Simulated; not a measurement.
# La2SiMgS6, a composed functional: a self-consistent calculation at fixed positions

Program: an electronic-structure code (development build), plane waves with its own PAW datasets. The cell is a known structure type with other elements put in, at an estimated volume. It was generated, and needn't be a real material.

## Input

Lengths are in Å, energies in eV and positions fractional. Keys for the starting density, mixing and convergence are left out.

```yaml
crystal:
  lattice:
    - [3.171523, 1.831078, 5.112604]
    - [-3.171523, 1.831078, 5.112604]
    - [0.0, -3.662155, 5.112604]
  atoms:
    - { symbol: La, position: [0.752, 0.752, 0.752] }
    - { symbol: Si, position: [0.503, 0.503, 0.503] }
    - { symbol: Mg, position: [0.0, 0.0, 0.0] }
    - { symbol: S, position: [0.69, 0.255, 0.789] }
    - { symbol: S, position: [0.789, 0.69, 0.255] }
    - { symbol: S, position: [0.255, 0.789, 0.69] }
    - { symbol: S, position: [0.208, 0.324, 0.735] }
    - { symbol: S, position: [0.735, 0.208, 0.324] }
    - { symbol: S, position: [0.324, 0.735, 0.208] }
    - { symbol: La, position: [0.248, 0.248, 0.248] }
kpoints:
  mp_grid: { grid: [4, 4, 4], shift: [0.5, 0.5, 0.5] }
magnetization:
  spin_polarized: false
scf:
  occupations: { method: fermi_dirac, width: 0.0207 }
  lower_state_search: "off"
hamiltonian:
  pseudopotentials: { kind: paw }
  xc: { exchange: { rpw86: 0.68, rpbe: 0.32 }, correlation: lyp }
basis:
  ecutwfc: 420
```

## Result

- Free energy: -20645.1606 eV per cell, -2064.5161 eV per atom (its zero depends on the PAW datasets)
- Energy extrapolated to zero smearing: -20645.1606 eV per cell
- Valence electrons: 72
- k-points at the start of the run: 12
- Spin: not polarised

Electrons near each atom are the smooth valence density's integral over a sphere (radii in Å: La 1.40, Si 1.40, Mg 1.40, S 1.32). The spheres may overlap, only waves up to 11 Å⁻¹ are summed, and the values aren't ionic charges.

| Atom | Electrons |
|---|---|
| La 1 | 8.19 |
| Si 2 | 4.80 |
| Mg 3 | 9.54 |
| S 4 | 5.71 |
| S 5 | 5.71 |
| S 6 | 5.71 |
| S 7 | 5.70 |
| S 8 | 5.70 |
| S 9 | 5.70 |
| La 10 | 8.16 |

Long-wave Fourier components of the smooth valence density, as its integral over the cell times exp(-iG·r), in electrons:

| h k l | d, Å | Re | Im |
|---|---|---|---|
| 0 0 1 | 5.172 | 4.22 | 0.23 |
| 1 0 0 | 5.172 | 4.22 | 0.23 |
| 0 1 0 | 5.172 | 4.22 | 0.23 |
| 1 1 1 | 5.113 | 2.64 | 0.12 |
| 1 1 0 | 4.466 | 4.86 | 0.44 |
| 0 1 1 | 4.466 | 4.86 | 0.44 |
| 1 0 1 | 4.466 | 4.86 | 0.44 |
| 1 -1 0 | 3.171 | 10.6 | 0.51 |
| 0 1 -1 | 3.171 | 10.6 | 0.51 |
| 1 0 -1 | 3.171 | 10.6 | -0.51 |
| 1 2 1 | 3.144 | 12.0 | 0.27 |
| 2 1 1 | 3.144 | 12.0 | 0.27 |
| 1 1 2 | 3.144 | 12.0 | 0.27 |
| 1 1 -1 | 2.704 | 6.67 | -0.37 |

This state isn't known to be the ground state.
